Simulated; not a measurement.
# PrTl, HSE06: a self-consistent calculation at fixed positions

Program: an electronic-structure code (development build), plane waves with its own PAW datasets. The cell is a known structure type with other elements put in, at an estimated volume. It was generated, and needn't be a real material.

## Input

Lengths are in Å, energies in eV and positions fractional. Keys for the starting density, mixing and convergence are left out.

```yaml
crystal:
  lattice:
    - [3.868773, 0.0, 0.0]
    - [0.0, 3.868773, 0.0]
    - [0.0, 0.0, 3.868773]
  atoms:
    - { symbol: Pr, position: [0.5, 0.5, 0.5] }
    - { symbol: Tl, position: [0.0, 0.0, 0.0] }
kpoints:
  mp_grid: { grid: [3, 3, 3], shift: [0, 0, 0] }
magnetization:
  spin_polarized: false
scf:
  occupations: { method: methfessel_paxton, width: 0.0137 }
hamiltonian:
  pseudopotentials: { kind: paw }
  xc: hse06
basis:
  ecutwfc: 420
```

## Result

The hybrid ran on the mesh above. Its free energy and density were then corrected to a 5×5×5 mesh, by adding the change that a PBE run showed between the two meshes.

- Free energy: -18384.7122 eV per cell, -9192.3561 eV per atom (its zero depends on the PAW datasets)
- Valence electrons: 26
- k-points at the start of the run: 4
- Spin: not polarised

Electrons near each atom are the smooth valence density's integral over a sphere (radii in Å: Pr 1.40, Tl 1.40). The spheres may overlap, only waves up to 11 Å⁻¹ are summed, and the values aren't ionic charges.

| Atom | Electrons |
|---|---|
| Pr 1 | 10.35 |
| Tl 2 | 11.38 |

Long-wave Fourier components of the smooth valence density, as its integral over the cell times exp(-iG·r), in electrons:

| h k l | d, Å | Re | Im |
|---|---|---|---|
| 0 0 1 | 3.869 | 1.28 | 0.00 |
| 0 1 0 | 3.869 | 1.28 | 0.00 |
| 1 0 0 | 3.869 | 1.28 | 0.00 |
| 0 1 1 | 2.736 | 10.9 | 0.00 |
| 0 1 -1 | 2.736 | 10.9 | 0.00 |
| 1 0 1 | 2.736 | 10.9 | 0.00 |
| 1 0 -1 | 2.736 | 10.9 | 0.00 |
| 1 1 0 | 2.736 | 10.9 | 0.00 |
| 1 -1 0 | 2.736 | 10.9 | 0.00 |
| 1 1 1 | 2.234 | 1.26 | 0.00 |
| 1 1 -1 | 2.234 | 1.26 | 0.00 |
| 1 -1 1 | 2.234 | 1.26 | 0.00 |
| 1 -1 -1 | 2.234 | 1.26 | 0.00 |
| 0 0 2 | 1.934 | 5.70 | 0.00 |

A later search on this cell and these settings reached a lower state, so the state above isn't the ground state.
